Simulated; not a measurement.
# Rb4Ga2S6, PBE: a self-consistent calculation at fixed positions

Program: an electronic-structure code (development build), plane waves with its own PAW datasets. The cell is a slab in vacuum. It was generated, and needn't be a real material.

## Input

Lengths are in Å, energies in eV and positions fractional. Keys for the starting density, mixing and convergence are left out.

```yaml
crystal:
  lattice:
    - [7.530564, 0.0, 0.0]
    - [-3.30981, -12.473913, 0.0]
    - [0.0, 0.0, 18.78409437]
  atoms:
    - { symbol: Rb, position: [0.678411, 0.544361, 0.55353611] }
    - { symbol: Rb, position: [0.620853, 0.898274, 0.5661227] }
    - { symbol: Rb, position: [0.162152, 0.597399, 0.42878933] }
    - { symbol: Rb, position: [0.829504, 0.211916, 0.47297058] }
    - { symbol: Ga, position: [0.172269, 0.023437, 0.4850839] }
    - { symbol: Ga, position: [0.944105, 0.846587, 0.40916632] }
    - { symbol: S, position: [0.248893, 0.633513, 0.5974285] }
    - { symbol: S, position: [0.168985, 0.83169, 0.48259808] }
    - { symbol: S, position: [0.4238, 0.088575, 0.4659761] }
    - { symbol: S, position: [0.600494, 0.761157, 0.4025715] }
    - { symbol: S, position: [0.033148, 0.0563, 0.57418321] }
    - { symbol: S, position: [0.297095, 0.379819, 0.50289537] }
kpoints:
  mp_grid: { grid: [3, 2, 1], shift: [0.0, 0.5, 0.0] }
magnetization:
  spin_polarized: false
scf:
  occupations: { method: fermi_dirac }
hamiltonian:
  pseudopotentials: { kind: paw }
  xc: pbe
basis:
  ecutwfc: 420
efield:
  axis: 3
  dipole_correction: true
  amplitude: 0.049
```

## Result

- Free energy: -26049.5348 eV per cell, -2170.7946 eV per atom (its zero depends on the PAW datasets)
- Energy extrapolated to zero smearing: -26049.3465 eV per cell
- Valence electrons: 98
- k-points at the start of the run: 3
- Spin: not polarised

Electrons near each atom are the smooth valence density's integral over a sphere (radii in Å: Rb 1.40, Ga 1.40, S 1.32). The spheres may overlap, only waves up to 11 Å⁻¹ are summed, and the values aren't ionic charges.

| Atom | Electrons |
|---|---|
| Rb 1 | 7.43 |
| Rb 2 | 7.44 |
| Rb 3 | 7.45 |
| Rb 4 | 7.44 |
| Ga 5 | 12.82 |
| Ga 6 | 11.82 |
| S 7 | 4.93 |
| S 8 | 5.23 |
| S 9 | 5.58 |
| S 10 | 5.04 |
| S 11 | 5.34 |
| S 12 | 4.95 |

Long-wave Fourier components of the smooth valence density, as its integral over the cell times exp(-iG·r), in electrons:

| h k l | d, Å | Re | Im |
|---|---|---|---|
| 0 0 1 | 18.784 | -88.8 | -6.07 |
| 0 1 0 | 12.474 | 19.1 | 18.6 |
| 0 1 1 | 10.391 | -12.9 | -18.1 |
| 0 1 -1 | 10.391 | -23.2 | -10.3 |
| 0 0 2 | 9.392 | 65.1 | 10.3 |
| 0 1 2 | 7.503 | 7.65 | 9.71 |
| 0 1 -2 | 7.503 | 23.2 | -3.47 |
| 1 0 0 | 7.279 | 12.5 | -10.4 |
| 1 -1 0 | 7.133 | 11.7 | -4.01 |
| 1 0 1 | 6.787 | -11.2 | 4.34 |
| 1 0 -1 | 6.787 | -11.2 | 16.5 |
| 1 -1 1 | 6.669 | -15.1 | 3.47 |
| 1 -1 -1 | 6.669 | -5.45 | 6.67 |
| 0 0 3 | 6.261 | -35.9 | -11.7 |

This state isn't known to be the ground state.
